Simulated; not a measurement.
# Ir4Lu4Si4, r2SCAN +U: a self-consistent calculation at fixed positions

Program: an electronic-structure code (development build), plane waves with its own PAW datasets. The cell matches entry 1535246 of the Crystallography Open Database, at 1.028 times its volume per atom.

## Input

Lengths are in Å, energies in eV and positions fractional. Keys for the starting density, mixing and convergence are left out.

```yaml
crystal:
  lattice:
    - [6.700731, 0.0, 0.0]
    - [0.0, 4.166765, 0.0]
    - [0.0, 0.0, 7.49392]
  atoms:
    - { symbol: Ir, position: [0.34135, 0.25, 0.43765] }
    - { symbol: Ir, position: [0.15865, 0.75, 0.93765] }
    - { symbol: Ir, position: [0.84135, 0.25, 0.06235] }
    - { symbol: Ir, position: [0.65865, 0.75, 0.56235] }
    - { symbol: Lu, position: [0.99114, 0.25, 0.6864] }
    - { symbol: Lu, position: [0.50886, 0.75, 0.1864] }
    - { symbol: Lu, position: [0.49114, 0.25, 0.8136] }
    - { symbol: Lu, position: [0.00886, 0.75, 0.3136] }
    - { symbol: Si, position: [0.206, 0.25, 0.1151] }
    - { symbol: Si, position: [0.294, 0.75, 0.6151] }
    - { symbol: Si, position: [0.706, 0.25, 0.3849] }
    - { symbol: Si, position: [0.794, 0.75, 0.8849] }
kpoints:
  mp_grid: { grid: [3, 4, 3], shift: [0.5, 0.5, 0.5] }
magnetization:
  spin_polarized: false
scf:
  occupations: { method: fermi_dirac, width: 0.0337 }
  lower_state_search: "off"
hamiltonian:
  pseudopotentials: { kind: paw }
  xc: r2scan
  hubbard:
    projectors: all-electron-ortho-atomic
    sites: [{ species: Ir, l: d, u_eff: 2.25 }]
basis:
  ecutwfc: 500
```

## Result

- Free energy: -109333.2587 eV per cell, -9111.1049 eV per atom (its zero depends on the PAW datasets)
- Energy extrapolated to zero smearing: -109333.2494 eV per cell
- Valence electrons: 184
- k-points at the start of the run: 8
- Spin: not polarised

Electrons near each atom are the smooth valence density's integral over a sphere (radii in Å: Ir 1.40, Lu 1.40, Si 1.40). The spheres may overlap, only waves up to 11 Å⁻¹ are summed, and the values aren't ionic charges.

| Atom | Electrons |
|---|---|
| Ir 1 | 16.22 |
| Ir 2 | 16.22 |
| Ir 3 | 16.22 |
| Ir 4 | 16.22 |
| Lu 5 | 22.94 |
| Lu 6 | 22.94 |
| Lu 7 | 22.94 |
| Lu 8 | 22.94 |
| Si 9 | 3.71 |
| Si 10 | 3.71 |
| Si 11 | 3.71 |
| Si 12 | 3.71 |

Eigenvalues of the Hubbard occupation matrices (for one spin):

- Ir 1 5d: 0.76 0.79 0.83 0.84 0.86
- Ir 2 5d: 0.76 0.79 0.83 0.84 0.86
- Ir 3 5d: 0.76 0.79 0.83 0.84 0.86
- Ir 4 5d: 0.76 0.79 0.83 0.84 0.86

Long-wave Fourier components of the smooth valence density, as its integral over the cell times exp(-iG·r), in electrons:

| h k l | d, Å | Re | Im |
|---|---|---|---|
| 1 0 1 | 4.995 | -3.06 | 0.00 |
| 1 0 -1 | 4.995 | -3.06 | 0.00 |
| 0 0 2 | 3.747 | -18.8 | 0.00 |
| 0 1 1 | 3.642 | 47.5 | 0.00 |
| 0 1 -1 | 3.642 | -47.5 | 0.00 |
| 2 0 0 | 3.350 | 49.3 | 0.00 |
| 1 0 2 | 3.270 | 23.5 | 0.00 |
| 1 0 -2 | 3.270 | -23.5 | 0.00 |
| 1 1 1 | 3.200 | 28.0 | 0.00 |
| 1 1 -1 | 3.200 | 28.0 | 0.00 |
| 1 -1 1 | 3.200 | -28.0 | 0.00 |
| 1 -1 -1 | 3.200 | -28.0 | 0.00 |
| 2 0 1 | 3.059 | 5.52 | 0.00 |
| 2 0 -1 | 3.059 | -5.52 | 0.00 |

This state isn't known to be the ground state.
